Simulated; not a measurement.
# Ag6Se4Rb2, PBEsol: a self-consistent calculation at fixed positions

Program: an electronic-structure code (development build), plane waves with its own PAW datasets. The cell is a slab in vacuum. It was generated, and needn't be a real material.

## Input

Lengths are in Å, energies in eV and positions fractional. Keys for the starting density, mixing and convergence are left out.

```yaml
crystal:
  lattice:
    - [4.68927, 0.0, 0.0]
    - [-0.234158, -8.569017, 0.0]
    - [0.0, 0.0, 23.72102195]
  atoms:
    - { symbol: Ag, position: [0.704213, 0.853638, 0.59642113] }
    - { symbol: Ag, position: [0.686443, 0.628028, 0.52803329] }
    - { symbol: Se, position: [0.261022, 0.004271, 0.57386285] }
    - { symbol: Se, position: [0.179644, 0.394387, 0.55206655] }
    - { symbol: Ag, position: [0.171688, 0.63326, 0.61783357] }
    - { symbol: Ag, position: [0.14364, 0.818351, 0.49804104] }
    - { symbol: Ag, position: [0.676532, 0.59245, 0.35833195] }
    - { symbol: Ag, position: [0.209741, 0.528597, 0.45129897] }
    - { symbol: Se, position: [0.215592, 0.305436, 0.38905088] }
    - { symbol: Se, position: [0.645362, 0.81298, 0.44401049] }
    - { symbol: Rb, position: [0.71434, 0.25563, 0.64166805] }
    - { symbol: Rb, position: [0.704683, 0.156534, 0.47506504] }
kpoints:
  mp_grid: { grid: [4, 2, 1], shift: [0.5, 0.0, 0.0] }
magnetization:
  spin_polarized: false
scf:
  occupations: { method: methfessel_paxton, width: 0.0297 }
  lower_state_search: "off"
hamiltonian:
  pseudopotentials: { kind: paw }
  xc: pbesol
efield:
  axis: 3
  dipole_correction: true
basis:
  ecutwfc: 420
```

## Result

- Free energy: -73263.4941 eV per cell, -6105.2912 eV per atom (its zero depends on the PAW datasets)
- Energy extrapolated to zero smearing: -73263.4943 eV per cell
- Valence electrons: 196
- k-points at the start of the run: 4
- Spin: not polarised

Electrons near each atom are the smooth valence density's integral over a sphere (radii in Å: Ag 1.40, Se 1.40, Rb 1.40). The spheres may overlap, only waves up to 11 Å⁻¹ are summed, and the values aren't ionic charges.

| Atom | Electrons |
|---|---|
| Ag 1 | 18.06 |
| Ag 2 | 18.07 |
| Se 3 | 14.99 |
| Se 4 | 14.90 |
| Ag 5 | 17.92 |
| Ag 6 | 18.16 |
| Ag 7 | 17.76 |
| Ag 8 | 18.09 |
| Se 9 | 14.87 |
| Se 10 | 14.97 |
| Rb 11 | 7.46 |
| Rb 12 | 7.48 |

Long-wave Fourier components of the smooth valence density, as its integral over the cell times exp(-iG·r), in electrons:

| h k l | d, Å | Re | Im |
|---|---|---|---|
| 0 0 1 | 23.721 | -167 | 8.14 |
| 0 0 2 | 11.861 | 97.8 | -15.1 |
| 0 1 0 | 8.569 | -30.7 | 45.3 |
| 0 1 1 | 8.059 | 16.0 | -25.0 |
| 0 1 -1 | 8.059 | 29.8 | -57.1 |
| 0 0 3 | 7.907 | -23.9 | 18.8 |
| 0 1 2 | 6.946 | 7.06 | 7.73 |
| 0 1 -2 | 6.946 | -17.9 | 52.8 |
| 0 0 4 | 5.930 | -21.8 | -16.8 |
| 0 1 3 | 5.811 | -22.6 | -1.10 |
| 0 1 -3 | 5.811 | 4.99 | -34.5 |
| 0 1 4 | 4.876 | 17.4 | 5.05 |
| 0 1 -4 | 4.876 | 2.75 | 12.1 |
| 0 0 5 | 4.744 | 29.6 | 8.17 |

This state isn't known to be the ground state.
